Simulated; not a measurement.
# Lu2Rh4, r2SCAN: a self-consistent calculation at fixed positions

Program: an electronic-structure code (development build), plane waves with its own PAW datasets. The cell is a known structure type with other elements put in, at an estimated volume. It was generated, and needn't be a real material.

## Input

Lengths are in Å, energies in eV and positions fractional. Keys for the starting density, mixing and convergence are left out.

```yaml
crystal:
  lattice:
    - [0.0, 3.725381, 3.725381]
    - [3.725381, 0.0, 3.725381]
    - [3.725381, 3.725381, 0.0]
  atoms:
    - { symbol: Lu, position: [0.0, 0.0, 0.0] }
    - { symbol: Lu, position: [0.25, 0.25, 0.25] }
    - { symbol: Rh, position: [0.625, 0.625, 0.625] }
    - { symbol: Rh, position: [0.125, 0.625, 0.625] }
    - { symbol: Rh, position: [0.625, 0.625, 0.125] }
    - { symbol: Rh, position: [0.625, 0.125, 0.625] }
kpoints:
  mp_grid: { grid: [4, 4, 4], shift: [0.0, 0.0, 0.0] }
magnetization:
  spin_polarized: false
scf:
  occupations: { method: fermi_dirac }
  lower_state_search: "off"
hamiltonian:
  pseudopotentials: { kind: paw }
  xc: r2scan
basis:
  ecutwfc: 500
```

## Result

- Free energy: -55153.1852 eV per cell, -9192.1975 eV per atom (its zero depends on the PAW datasets)
- Energy extrapolated to zero smearing: -55153.1098 eV per cell
- Valence electrons: 118
- k-points at the start of the run: 8
- Spin: not polarised

Electrons near each atom are the smooth valence density's integral over a sphere (radii in Å: Lu 1.40, Rh 1.40). The spheres may overlap, only waves up to 11 Å⁻¹ are summed, and the values aren't ionic charges.

| Atom | Electrons |
|---|---|
| Lu 1 | 22.90 |
| Lu 2 | 22.90 |
| Rh 3 | 16.45 |
| Rh 4 | 16.45 |
| Rh 5 | 16.45 |
| Rh 6 | 16.45 |

Long-wave Fourier components of the smooth valence density, as the integral over the cell of the density times exp(-iG·r), in electrons:

| h k l | d, Å | Re | Im |
|---|---|---|---|
| 0 1 0 | 4.302 | 1.27 | -1.27 |
| 1 0 0 | 4.302 | 1.27 | -1.27 |
| 1 1 1 | 4.302 | 1.27 | 1.27 |
| 0 0 1 | 4.302 | 1.27 | -1.27 |
| 1 1 2 | 2.634 | 31.5 | 0.00 |
| 1 2 1 | 2.634 | 31.5 | 0.00 |
| 1 -1 0 | 2.634 | 31.5 | 0.00 |
| 2 1 1 | 2.634 | 31.5 | 0.00 |
| 0 1 -1 | 2.634 | 31.5 | 0.00 |
| 1 0 -1 | 2.634 | 31.5 | 0.00 |
| 0 1 2 | 2.247 | 25.2 | 25.2 |
| 0 2 1 | 2.247 | 25.2 | 25.2 |
| 1 0 2 | 2.247 | 25.2 | 25.2 |
| 1 2 0 | 2.247 | 25.2 | 25.2 |

This state isn't known to be the ground state.
